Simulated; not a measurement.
# Er2B6Lu2, PBE: a self-consistent calculation at fixed positions

Program: an electronic-structure code (development build), plane waves with its own PAW datasets. The cell is a known structure type with other elements put in, at an estimated volume. It was generated, and needn't be a real material.

## Input

Lengths are in Å, energies in eV and positions fractional. Keys for the starting density, mixing and convergence are left out.

```yaml
crystal:
  lattice:
    - [7.06014254, 0.0, 0.0]
    - [0.0, 3.27667593, 0.0]
    - [-1.12818774, 0.0, 5.49608705]
  atoms:
    - { symbol: Er, position: [0.2909, 0.25, 0.8236], spin: 3.0 }
    - { symbol: Er, position: [0.7091, 0.75, 0.1764], spin: -3.0 }
    - { symbol: B, position: [0.992, 0.25, 0.41] }
    - { symbol: B, position: [0.008, 0.75, 0.59] }
    - { symbol: Lu, position: [0.7783, 0.25, 0.6903] }
    - { symbol: Lu, position: [0.2217, 0.75, 0.3097] }
    - { symbol: B, position: [0.996, 0.25, 0.085] }
    - { symbol: B, position: [0.004, 0.75, 0.915] }
    - { symbol: B, position: [0.475, 0.25, 0.416] }
    - { symbol: B, position: [0.525, 0.75, 0.584] }
kpoints:
  mp_grid: { grid: [3, 6, 4], shift: [0.0, 0.0, 0.5] }
magnetization:
  spin_polarized: true
scf:
  occupations: { method: fermi_dirac, width: 0.0616 }
hamiltonian:
  pseudopotentials: { kind: paw }
  xc: pbe
basis:
  ecutwfc: 420
```

## Result

- Free energy: -54577.7216 eV per cell, -5457.7722 eV per atom (its zero depends on the PAW datasets)
- Energy extrapolated to zero smearing: -54577.6693 eV per cell
- Valence electrons: 112
- k-points at the start of the run: 24
- Spin: collinear
- Total spin moment of the cell: about 0.0 μB

Electrons near each atom are the smooth valence density's integral over a sphere (radii in Å: Er 1.40, B 1.15, Lu 1.40). The spheres may overlap, only waves up to 11 Å⁻¹ are summed, and the values aren't ionic charges. The spin moments are the program's own, from other spheres that don't overlap.

| Atom | Electrons | Spin moment, μB |
|---|---|---|
| Er 1 | 20.04 | 2.67 |
| Er 2 | 20.04 | -2.67 |
| B 3 | 3.13 | 0.01 |
| B 4 | 3.13 | -0.01 |
| Lu 5 | 23.50 | 0.00 |
| Lu 6 | 23.50 | 0.00 |
| B 7 | 3.13 | 0.01 |
| B 8 | 3.13 | -0.01 |
| B 9 | 2.97 | 0.01 |
| B 10 | 2.97 | -0.01 |

Long-wave Fourier components of the smooth valence density, as its integral over the cell times exp(-iG·r), in electrons:

| h k l | d, Å | Re | Im |
|---|---|---|---|
| 1 0 0 | 6.916 | 3.32 | 0.00 |
| 0 0 1 | 5.496 | -3.39 | 0.00 |
| 1 0 -1 | 4.798 | 4.66 | 0.00 |
| 1 0 1 | 3.935 | -10.1 | 0.00 |
| 2 0 0 | 3.458 | -52.4 | 0.00 |
| 2 0 -1 | 3.235 | 22.3 | 0.00 |
| 1 1 0 | 2.961 | 5.70 | 0.00 |
| 1 -1 0 | 2.961 | -5.70 | 0.00 |
| 0 1 1 | 2.814 | 51.4 | 0.00 |
| 0 1 -1 | 2.814 | -51.4 | 0.00 |
| 1 0 -2 | 2.751 | -42.1 | 0.00 |
| 0 0 2 | 2.748 | -36.9 | 0.00 |
| 1 1 -1 | 2.706 | -20.9 | 0.00 |
| 1 -1 -1 | 2.706 | 20.9 | 0.00 |

This state isn't known to be the ground state. An open f shell has many self-consistent states, and a run often ends in a higher one.
